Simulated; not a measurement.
# Sb2Mg2Ba, r2SCAN: a self-consistent calculation at fixed positions

Program: an electronic-structure code (development build), plane waves with its own PAW datasets. The cell is a known structure type with other elements put in, then strained and with its atoms displaced. It was generated, and needn't be a real material.

## Input

Lengths are in Å, energies in eV and positions fractional. Keys for the starting density, mixing and convergence are left out.

```yaml
crystal:
  lattice:
    - [2.353817, 4.064699, -0.055145]
    - [-2.426116, 4.106441, -0.010583]
    - [-0.075371, -0.064184, 8.077153]
  atoms:
    - { symbol: Sb, position: [0.34876, 0.373104, 0.247219] }
    - { symbol: Sb, position: [0.646595, 0.678476, 0.748301] }
    - { symbol: Mg, position: [0.313506, 0.35174, 0.622859] }
    - { symbol: Mg, position: [0.683416, 0.65206, 0.358726] }
    - { symbol: Ba, position: [0.962712, 0.030583, 0.023777] }
kpoints:
  mp_grid: { grid: [5, 4, 3], shift: [0.5, 0.5, 0.0] }
magnetization:
  spin_polarized: false
scf:
  occupations: { method: fermi_dirac, width: 0.0639 }
  lower_state_search: "off"
hamiltonian:
  pseudopotentials: { kind: paw }
  xc: r2scan
basis:
  ecutwfc: 500
```

## Result

- Free energy: -22819.7587 eV per cell, -4563.9517 eV per atom (its zero depends on the PAW datasets)
- Energy extrapolated to zero smearing: -22819.7587 eV per cell
- Valence electrons: 60
- k-points at the start of the run: 30
- Spin: not polarised

Electrons near each atom are the smooth valence density's integral over a sphere (radii in Å: Sb 1.40, Mg 1.40, Ba 1.40). The spheres may overlap, only waves up to 11 Å⁻¹ are summed, and the values aren't ionic charges.

| Atom | Electrons |
|---|---|
| Sb 1 | 13.35 |
| Sb 2 | 13.23 |
| Mg 3 | 8.79 |
| Mg 4 | 8.86 |
| Ba 5 | 7.40 |

Long-wave Fourier components of the smooth valence density, as its integral over the cell times exp(-iG·r), in electrons:

| h k l | d, Å | Re | Im |
|---|---|---|---|
| 0 0 1 | 8.075 | -4.21 | -1.90 |
| 0 1 0 | 4.157 | -16.8 | 1.16 |
| 1 0 0 | 4.093 | -14.4 | 0.97 |
| 1 1 0 | 4.085 | -9.78 | 1.32 |
| 0 0 2 | 4.038 | -18.5 | -2.36 |
| 0 1 1 | 3.708 | 2.64 | 1.65 |
| 1 0 -1 | 3.687 | 14.9 | 2.03 |
| 0 1 -1 | 3.684 | 18.4 | -3.02 |
| 1 1 -1 | 3.669 | -0.04 | 3.18 |
| 1 1 1 | 3.621 | 19.5 | -3.33 |
| 1 0 1 | 3.616 | 2.25 | 0.89 |
| 1 0 -2 | 2.910 | 26.3 | 0.12 |
| 0 1 2 | 2.908 | 2.17 | -3.92 |
| 1 1 -2 | 2.895 | -2.89 | 1.43 |

This state isn't known to be the ground state.
